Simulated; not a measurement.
# Au2Se8Cu2, a composed functional: a self-consistent calculation at fixed positions

Program: an electronic-structure code (development build), plane waves with its own PAW datasets. The cell is strained, with displaced atoms. It was generated, and needn't be a real material.

## Input

Lengths are in Å, energies in eV and positions fractional. Keys for the starting density, mixing and convergence are left out.

```yaml
crystal:
  lattice:
    - [4.488372, 0.020471, 0.010145]
    - [0.035305, 7.669646, 0.133669]
    - [-0.470005, 0.142896, 8.276167]
  atoms:
    - { symbol: Au, position: [0.479959, 0.002696, 0.974961] }
    - { symbol: Au, position: [0.524709, 0.484277, 0.000745] }
    - { symbol: Se, position: [0.045352, 0.235951, 0.639967] }
    - { symbol: Se, position: [0.966041, 0.76207, 0.374994] }
    - { symbol: Se, position: [0.41822, 0.00871, 0.697317] }
    - { symbol: Se, position: [0.57635, 0.503462, 0.329664] }
    - { symbol: Se, position: [0.607145, 0.006502, 0.313482] }
    - { symbol: Se, position: [0.394569, 0.499606, 0.694316] }
    - { symbol: Cu, position: [0.000712, 0.239992, 0.341814] }
    - { symbol: Cu, position: [0.052213, 0.760183, 0.649672] }
    - { symbol: Se, position: [0.144379, 0.256345, 0.06964] }
    - { symbol: Se, position: [0.875939, 0.745012, 0.954742] }
kpoints:
  mp_grid: { grid: [4, 3, 2], shift: [0.0, 0.0, 0.0] }
magnetization:
  spin_polarized: false
scf:
  occupations: { method: fermi_dirac }
  lower_state_search: "off"
hamiltonian:
  pseudopotentials: { kind: paw }
  xc: { exchange: { b88: 0.37, rpbe: 0.63 }, correlation: pbesol }
total_charge: -1
basis:
  ecutwfc: 420
```

## Result

- Free energy: -83510.6532 eV per cell, -6959.2211 eV per atom (its zero depends on the PAW datasets)
- Energy extrapolated to zero smearing: -83510.5946 eV per cell
- Valence electrons: 205
- k-points at the start of the run: 14
- Spin: not polarised

Electrons near each atom are the smooth valence density's integral over a sphere (radii in Å: Au 1.40, Se 1.40, Cu 1.40). The spheres may overlap, only waves up to 11 Å⁻¹ are summed, and the values aren't ionic charges.

| Atom | Electrons |
|---|---|
| Au 1 | 17.94 |
| Au 2 | 17.86 |
| Se 3 | 14.94 |
| Se 4 | 14.95 |
| Se 5 | 15.18 |
| Se 6 | 14.82 |
| Se 7 | 14.93 |
| Se 8 | 14.96 |
| Cu 9 | 18.47 |
| Cu 10 | 18.53 |
| Se 11 | 15.04 |
| Se 12 | 14.93 |

Long-wave Fourier components of the smooth valence density, as its integral over the cell times exp(-iG·r), in electrons:

| h k l | d, Å | Re | Im |
|---|---|---|---|
| 0 0 1 | 8.273 | -0.72 | 2.19 |
| 0 1 0 | 7.666 | 3.67 | -3.11 |
| 0 1 1 | 5.724 | -19.6 | -0.15 |
| 0 1 -1 | 5.528 | 15.0 | -4.86 |
| 1 0 0 | 4.481 | 1.73 | -7.27 |
| 0 0 2 | 4.137 | -2.34 | 4.90 |
| 1 0 -1 | 4.034 | -58.4 | 6.58 |
| 1 1 0 | 3.888 | -15.9 | 2.28 |
| 1 0 1 | 3.853 | -2.44 | -2.00 |
| 1 -1 0 | 3.850 | 22.9 | -3.64 |
| 0 2 0 | 3.833 | -3.86 | -0.64 |
| 0 1 2 | 3.695 | -15.0 | 8.64 |
| 0 1 -2 | 3.588 | 6.09 | 2.30 |
| 1 -1 -1 | 3.580 | -4.42 | 2.27 |

This state isn't known to be the ground state.
